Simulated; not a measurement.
# Mo, r2SCAN: a self-consistent calculation at fixed positions

Program: an electronic-structure code (development build), plane waves with its own PAW datasets. The cell matches entry 9008543 of the Crystallography Open Database, at 1.030 times its volume per atom.

## Input

Lengths are in Å, energies in eV and positions fractional. Keys for the starting density, mixing and convergence are left out.

```yaml
crystal:
  lattice:
    - [-1.58932724, 1.58932724, 1.58932724]
    - [1.58932724, -1.58932724, 1.58932724]
    - [1.58932724, 1.58932724, -1.58932724]
  atoms:
    - { symbol: Mo, position: [0.0, 0.0, 0.0] }
kpoints:
  mp_grid: { grid: [8, 8, 8], shift: [0.0, 0.0, 0.0] }
magnetization:
  spin_polarized: false
scf:
  occupations: { method: fermi_dirac, width: 0.0238 }
  lower_state_search: "off"
hamiltonian:
  pseudopotentials: { kind: paw }
  xc: r2scan
basis:
  ecutwfc: 500
```

## Result

- Free energy: -4967.5708 eV per cell, -4967.5708 eV per atom (its zero depends on the PAW datasets)
- Energy extrapolated to zero smearing: -4967.5699 eV per cell
- Valence electrons: 14
- k-points at the start of the run: 29
- Spin: not polarised

Electrons near each atom are the smooth valence density's integral over a sphere (radii in Å: Mo 1.40). The spheres may overlap, only waves up to 11 Å⁻¹ are summed, and the values aren't ionic charges.

| Atom | Electrons |
|---|---|
| Mo 1 | 12.76 |

Long-wave Fourier components of the smooth valence density, as its integral over the cell times exp(-iG·r), in electrons:

| h k l | d, Å | Re | Im |
|---|---|---|---|
| 0 1 -1 | 2.248 | 5.23 | 0.00 |
| 1 0 0 | 2.248 | 5.23 | 0.00 |
| 0 0 1 | 2.248 | 5.23 | 0.00 |
| 0 1 0 | 2.248 | 5.23 | 0.00 |
| 1 0 -1 | 2.248 | 5.23 | 0.00 |
| 1 -1 0 | 2.248 | 5.23 | 0.00 |
| 1 1 -1 | 1.589 | 2.55 | 0.00 |
| 1 -1 1 | 1.589 | 2.55 | 0.00 |
| 1 -1 -1 | 1.589 | 2.55 | 0.00 |
| 0 1 1 | 1.298 | 1.35 | 0.00 |
| 0 1 -2 | 1.298 | 1.35 | 0.00 |
| 0 2 -1 | 1.298 | 1.35 | 0.00 |
| 1 0 1 | 1.298 | 1.35 | 0.00 |
| 1 0 -2 | 1.298 | 1.35 | 0.00 |

This state isn't known to be the ground state.
